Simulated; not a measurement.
# Ni2Se2S2, a composed functional: a self-consistent calculation at fixed positions

Program: an electronic-structure code (development build), plane waves with its own PAW datasets. The cell is a known structure type with other elements put in, then strained and with its atoms displaced. It was generated, and needn't be a real material.

## Input

Lengths are in Å, energies in eV and positions fractional. Keys for the starting density, mixing and convergence are left out.

```yaml
crystal:
  lattice:
    - [4.843793, -0.023247, -0.018463]
    - [-0.02794, 5.825739, -0.012592]
    - [-0.025889, -0.007608, 3.514417]
  atoms:
    - { symbol: Ni, position: [0.20181, 0.012849, 0.254844] }
    - { symbol: Ni, position: [0.77603, 0.530781, 0.711527] }
    - { symbol: Se, position: [0.02814, 0.375493, 0.279559] }
    - { symbol: Se, position: [0.949726, 0.904945, 0.739916] }
    - { symbol: S, position: [0.46755, 0.657103, 0.244524] }
    - { symbol: S, position: [0.606168, 0.105897, 0.755133] }
kpoints:
  mp_grid: { grid: [4, 3, 5], shift: [0.0, 0.5, 0.5] }
magnetization:
  spin_polarized: false
scf:
  occupations: { method: gaussian, width: 0.027 }
  lower_state_search: "off"
hamiltonian:
  pseudopotentials: { kind: paw }
  xc:
    exchange: { pbe: { weight: 1.0, kappa: 0.959, mu: 0.2402 } }
    correlation: { pbe: { weight: 1.0, beta: 0.0545 } }
basis:
  ecutwfc: 420
```

## Result

- Free energy: -24492.8909 eV per cell, -4082.1485 eV per atom (its zero depends on the PAW datasets)
- Energy extrapolated to zero smearing: -24492.8899 eV per cell
- Valence electrons: 80
- k-points at the start of the run: 31
- Spin: not polarised

Electrons near each atom are the smooth valence density's integral over a sphere (radii in Å: Ni 1.38, Se 1.40, S 1.32). The spheres may overlap, only waves up to 11 Å⁻¹ are summed, and the values aren't ionic charges.

| Atom | Electrons |
|---|---|
| Ni 1 | 17.97 |
| Ni 2 | 17.93 |
| Se 3 | 15.15 |
| Se 4 | 15.58 |
| S 5 | 5.24 |
| S 6 | 5.50 |

Long-wave Fourier components of the smooth valence density, as its integral over the cell times exp(-iG·r), in electrons:

| h k l | d, Å | Re | Im |
|---|---|---|---|
| 0 1 0 | 5.825 | 3.01 | 0.86 |
| 1 0 0 | 4.843 | 25.8 | 4.12 |
| 1 -1 0 | 3.742 | 8.50 | -18.8 |
| 1 1 0 | 3.707 | -2.82 | -24.7 |
| 0 0 1 | 3.514 | -6.66 | -0.29 |
| 0 1 -1 | 3.015 | 17.2 | 7.06 |
| 0 1 1 | 3.003 | -9.83 | -6.18 |
| 0 2 0 | 2.913 | 29.3 | 8.59 |
| 1 0 -1 | 2.860 | 29.1 | -0.98 |
| 1 0 1 | 2.829 | -35.5 | -4.19 |
| 1 -1 -1 | 2.569 | -12.6 | -5.65 |
| 1 1 -1 | 2.565 | 19.2 | -1.16 |
| 1 -1 1 | 2.554 | 12.8 | 9.95 |
| 1 1 1 | 2.536 | -14.7 | 8.63 |

This state isn't known to be the ground state.
